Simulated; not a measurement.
# Cu2ZnSnS4P2Se4Li2, PBE: a self-consistent calculation at fixed positions

Program: an electronic-structure code (development build), plane waves with its own PAW datasets. The cell is a stack of two films. It was generated, and needn't be a real material.

## Input

Lengths are in Å, energies in eV and positions fractional. Keys for the starting density, mixing and convergence are left out.

```yaml
crystal:
  lattice:
    - [5.372089, 0.260294, 0.10392]
    - [0.260025, 5.235499, 0.065251]
    - [0.223683, 0.140595, 11.614585]
  atoms:
    - { symbol: Cu, position: [0.257247, 0.684697, 0.178807] }
    - { symbol: Cu, position: [0.254894, 0.174089, 0.427357] }
    - { symbol: Zn, position: [0.730583, 0.69214, 0.396421] }
    - { symbol: Sn, position: [0.789067, 0.195225, 0.172441] }
    - { symbol: S, position: [0.539274, 0.439744, 0.04937] }
    - { symbol: S, position: [0.499094, 0.937684, 0.290451] }
    - { symbol: S, position: [0.001769, 0.921494, 0.065815] }
    - { symbol: S, position: [0.009409, 0.425498, 0.290647] }
    - { symbol: P, position: [0.554916, 0.006202, 0.862829] }
    - { symbol: P, position: [0.025743, 0.346734, 0.857338] }
    - { symbol: Se, position: [0.080055, 0.98232, 0.820856] }
    - { symbol: Se, position: [0.631748, 0.380707, 0.811699] }
    - { symbol: Se, position: [0.110222, 0.433184, 0.565956] }
    - { symbol: Se, position: [0.61789, 0.897335, 0.585649] }
    - { symbol: Li, position: [0.614184, 0.412215, 0.588047] }
    - { symbol: Li, position: [0.148323, 0.927166, 0.584708] }
kpoints:
  mp_grid: { grid: [4, 4, 2], shift: [0.0, 0.0, 0.5] }
magnetization:
  spin_polarized: false
scf:
  occupations: { method: fermi_dirac }
  lower_state_search: "off"
hamiltonian:
  pseudopotentials: { kind: paw }
  xc: pbe
basis:
  ecutwfc: 420
```

## Result

- Free energy: -49998.4232 eV per cell, -3124.9014 eV per atom (its zero depends on the PAW datasets)
- Energy extrapolated to zero smearing: -49998.3078 eV per cell
- Valence electrons: 168
- k-points at the start of the run: 16
- Spin: not polarised

Electrons near each atom are the smooth valence density's integral over a sphere (radii in Å: Cu 1.40, Zn 1.40, Sn 1.40, S 1.32, P 1.39, Se 1.40, Li 1.40). The spheres may overlap, only waves up to 11 Å⁻¹ are summed, and the values aren't ionic charges.

| Atom | Electrons |
|---|---|
| Cu 1 | 18.68 |
| Cu 2 | 18.68 |
| Zn 3 | 11.52 |
| Sn 4 | 12.76 |
| S 5 | 5.36 |
| S 6 | 5.54 |
| S 7 | 5.58 |
| S 8 | 5.53 |
| P 9 | 4.39 |
| P 10 | 4.95 |
| Se 11 | 15.32 |
| Se 12 | 15.37 |
| Se 13 | 15.13 |
| Se 14 | 14.99 |
| Li 15 | 2.80 |
| Li 16 | 2.84 |

Long-wave Fourier components of the smooth valence density, as its integral over the cell times exp(-iG·r), in electrons:

| h k l | d, Å | Re | Im |
|---|---|---|---|
| 0 0 1 | 11.606 | -17.8 | -6.16 |
| 0 0 2 | 5.803 | -6.68 | -0.43 |
| 1 0 0 | 5.350 | 3.28 | -8.02 |
| 0 1 0 | 5.216 | 4.71 | -8.56 |
| 1 0 1 | 4.928 | -8.72 | 7.80 |
| 0 1 1 | 4.797 | 10.9 | 7.62 |
| 1 0 -1 | 4.792 | 15.3 | 7.39 |
| 0 1 -1 | 4.719 | -12.4 | -3.68 |
| 1 0 2 | 4.008 | -2.24 | -5.70 |
| 1 1 0 | 3.930 | 0.84 | -8.82 |
| 0 1 2 | 3.922 | 17.9 | 4.10 |
| 0 0 3 | 3.869 | -47.7 | 2.33 |
| 1 0 -2 | 3.863 | 0.46 | -6.58 |
| 0 1 -2 | 3.838 | -16.0 | -12.8 |

This state isn't known to be the ground state.
